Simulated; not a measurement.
# SrCrO3, a composed functional: a self-consistent calculation at fixed positions

Program: an electronic-structure code (development build), plane waves with its own PAW datasets. The cell is a known structure type with other elements put in, at an estimated volume. It was generated, and needn't be a real material.

## Input

Lengths are in Å, energies in eV and positions fractional. Keys for the starting density, mixing and convergence are left out.

```yaml
crystal:
  lattice:
    - [4.0593412, 0.0, 0.0]
    - [0.0, 4.0593412, 0.0]
    - [0.0, 0.0, 4.0593412]
  atoms:
    - { symbol: Sr, position: [0.0, 0.0, 0.0] }
    - { symbol: Cr, position: [0.5, 0.5, 0.5] }
    - { symbol: O, position: [0.0, 0.0, 0.5] }
    - { symbol: O, position: [0.5, 0.0, 0.0] }
    - { symbol: O, position: [0.0, 0.5, 0.0] }
kpoints:
  mp_grid: { grid: [5, 5, 5], shift: [0.0, 0.0, 0.0] }
magnetization:
  spin_polarized: false
scf:
  occupations: { method: fermi_dirac }
  lower_state_search: "off"
hamiltonian:
  pseudopotentials: { kind: paw }
  xc: { exchange: { pbe: 0.63, rpw86: 0.37 }, correlation: pbe }
basis:
  ecutwfc: 420
```

## Result

- Free energy: -8642.1379 eV per cell, -1728.4276 eV per atom (its zero depends on the PAW datasets)
- Energy extrapolated to zero smearing: -8641.9315 eV per cell
- Valence electrons: 42
- k-points at the start of the run: 10
- Spin: not polarised

Electrons near each atom are the smooth valence density's integral over a sphere (radii in Å: Sr 1.40, Cr 1.40, O 0.95). The spheres may overlap, only waves up to 11 Å⁻¹ are summed, and the values aren't ionic charges.

| Atom | Electrons |
|---|---|
| Sr 1 | 9.39 |
| Cr 2 | 12.34 |
| O 3 | 5.58 |
| O 4 | 5.58 |
| O 5 | 5.58 |

Long-wave Fourier components of the smooth valence density, as its integral over the cell times exp(-iG·r), in electrons:

| h k l | d, Å | Re | Im |
|---|---|---|---|
| 0 0 1 | 4.059 | 0.80 | 0.00 |
| 0 1 0 | 4.059 | 0.80 | 0.00 |
| 1 0 0 | 4.059 | 0.80 | 0.00 |
| 0 1 1 | 2.870 | 9.10 | 0.00 |
| 0 1 -1 | 2.870 | 9.10 | 0.00 |
| 1 0 1 | 2.870 | 9.10 | 0.00 |
| 1 0 -1 | 2.870 | 9.10 | 0.00 |
| 1 1 0 | 2.870 | 9.10 | 0.00 |
| 1 -1 0 | 2.870 | 9.10 | 0.00 |
| 1 1 1 | 2.344 | -15.4 | 0.00 |
| 1 1 -1 | 2.344 | -15.4 | 0.00 |
| 1 -1 1 | 2.344 | -15.4 | 0.00 |
| 1 -1 -1 | 2.344 | -15.4 | 0.00 |
| 0 0 2 | 2.030 | 18.4 | 0.00 |

This state isn't known to be the ground state.
